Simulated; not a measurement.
# Cr2N2, revPBE: a self-consistent calculation at fixed positions

Program: an electronic-structure code (development build), plane waves with its own PAW datasets. The cell is a slab in vacuum. It was generated, and needn't be a real material.

## Input

Lengths are in Å, energies in eV and positions fractional. Keys for the starting density, mixing and convergence are left out.

```yaml
crystal:
  lattice:
    - [2.919006, 0.0, 0.0]
    - [1.472057, 2.503404, 0.0]
    - [0.0, 0.0, 20.56660811]
  atoms:
    - { symbol: Cr, position: [0.069592, 0.107066, 0.41329129] }
    - { symbol: Cr, position: [0.439467, 0.40083, 0.52212031] }
    - { symbol: "N", position: [0.715207, 0.780521, 0.45935524] }
    - { symbol: "N", position: [0.140944, 0.026432, 0.58670871] }
kpoints:
  mp_grid: { grid: [7, 7, 1], shift: [0.0, 0.0, 0.0] }
magnetization:
  spin_polarized: false
scf:
  occupations: { method: fermi_dirac }
  lower_state_search: "off"
hamiltonian:
  pseudopotentials: { kind: paw }
  xc: revpbe
efield:
  axis: 3
  dipole_correction: true
basis:
  ecutwfc: 420
```

## Result

- Free energy: -7529.9647 eV per cell, -1882.4912 eV per atom (its zero depends on the PAW datasets)
- Energy extrapolated to zero smearing: -7529.8684 eV per cell
- Valence electrons: 38
- k-points at the start of the run: 25
- Spin: not polarised

Electrons near each atom are the smooth valence density's integral over a sphere (radii in Å: Cr 1.40, N 1.02). The spheres may overlap, only waves up to 11 Å⁻¹ are summed, and the values aren't ionic charges.

| Atom | Electrons |
|---|---|
| Cr 1 | 14.01 |
| Cr 2 | 13.81 |
| N 3 | 5.10 |
| N 4 | 4.46 |

Long-wave Fourier components of the smooth valence density, as its integral over the cell times exp(-iG·r), in electrons:

| h k l | d, Å | Re | Im |
|---|---|---|---|
| 0 0 1 | 20.567 | -34.6 | -3.91 |
| 0 0 2 | 10.283 | 25.5 | 6.25 |
| 0 0 3 | 6.856 | -13.8 | -6.15 |
| 0 0 4 | 5.142 | 3.05 | 3.71 |
| 0 0 5 | 4.113 | 4.14 | 0.23 |
| 0 0 6 | 3.428 | -6.76 | -4.52 |
| 0 0 7 | 2.938 | 5.38 | 8.07 |
| 0 0 8 | 2.571 | -1.64 | -10.1 |
| 1 1 0 | 2.527 | 6.57 | -2.92 |
| 1 0 0 | 2.516 | 0.94 | -5.86 |
| 1 1 1 | 2.508 | -9.38 | 1.74 |
| 1 1 -1 | 2.508 | -2.37 | 1.41 |
| 0 1 0 | 2.503 | 2.99 | -7.50 |
| 1 0 1 | 2.498 | 0.71 | 1.30 |

This state isn't known to be the ground state.
